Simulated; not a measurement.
# FeC2N2Se2, BLYP: a self-consistent calculation at fixed positions

Program: an electronic-structure code (development build), plane waves with its own PAW datasets. The cell is a known structure type with other elements put in, at an estimated volume. It was generated, and needn't be a real material.

## Input

Lengths are in Å, energies in eV and positions fractional. Keys for the starting density, mixing and convergence are left out.

```yaml
crystal:
  lattice:
    - [0.0, 3.868678, 0.0]
    - [5.494929, -1.934339, 0.0]
    - [1.654527, 0.0, -6.158425]
  atoms:
    - { symbol: Fe, position: [0.0, 0.0, 0.0] }
    - { symbol: C, position: [0.75861, 0.51722, 0.778] }
    - { symbol: C, position: [0.24139, 0.48278, 0.222] }
    - { symbol: "N", position: [0.85963, 0.71926, 0.82342] }
    - { symbol: "N", position: [0.14037, 0.28074, 0.17658] }
    - { symbol: Se, position: [0.6103, 0.2206, 0.7332] }
    - { symbol: Se, position: [0.3897, 0.7794, 0.2668] }
kpoints:
  mp_grid: { grid: [5, 4, 3], shift: [0.5, 0.5, 0.5] }
magnetization:
  spin_polarized: false
scf:
  occupations: { method: fermi_dirac }
  lower_state_search: "off"
hamiltonian:
  pseudopotentials: { kind: paw }
  xc: blyp
basis:
  ecutwfc: 420
```

## Result

- Free energy: -16720.3399 eV per cell, -2388.6200 eV per atom (its zero depends on the PAW datasets)
- Energy extrapolated to zero smearing: -16720.3259 eV per cell
- Valence electrons: 66
- k-points at the start of the run: 30
- Spin: not polarised

Electrons near each atom are the smooth valence density's integral over a sphere (radii in Å: Fe 1.40, C 1.06, N 1.02, Se 1.40). The spheres may overlap, only waves up to 11 Å⁻¹ are summed, and the values aren't ionic charges.

| Atom | Electrons |
|---|---|
| Fe 1 | 15.41 |
| C 2 | 4.66 |
| C 3 | 4.66 |
| N 4 | 5.18 |
| N 5 | 5.18 |
| Se 6 | 15.37 |
| Se 7 | 15.37 |

Long-wave Fourier components of the smooth valence density, as its integral over the cell times exp(-iG·r), in electrons:

| h k l | d, Å | Re | Im |
|---|---|---|---|
| 0 0 1 | 6.158 | 16.8 | 0.00 |
| 0 1 0 | 5.307 | 11.0 | 0.00 |
| 0 1 1 | 4.663 | 29.3 | 0.00 |
| 1 0 0 | 3.635 | -0.85 | 0.00 |
| 1 -1 0 | 3.635 | -0.85 | 0.00 |
| 0 1 -1 | 3.586 | -5.82 | 0.00 |
| 1 0 1 | 3.260 | -8.35 | 0.00 |
| 1 -1 -1 | 3.260 | -8.35 | 0.00 |
| 0 0 2 | 3.079 | -18.3 | 0.00 |
| 0 1 2 | 3.026 | 2.65 | 0.00 |
| 1 0 -1 | 3.015 | 37.9 | 0.00 |
| 1 -1 1 | 3.015 | 37.9 | 0.00 |
| 0 2 1 | 2.705 | 21.3 | 0.00 |
| 0 2 0 | 2.653 | -10.0 | 0.00 |

This state isn't known to be the ground state.
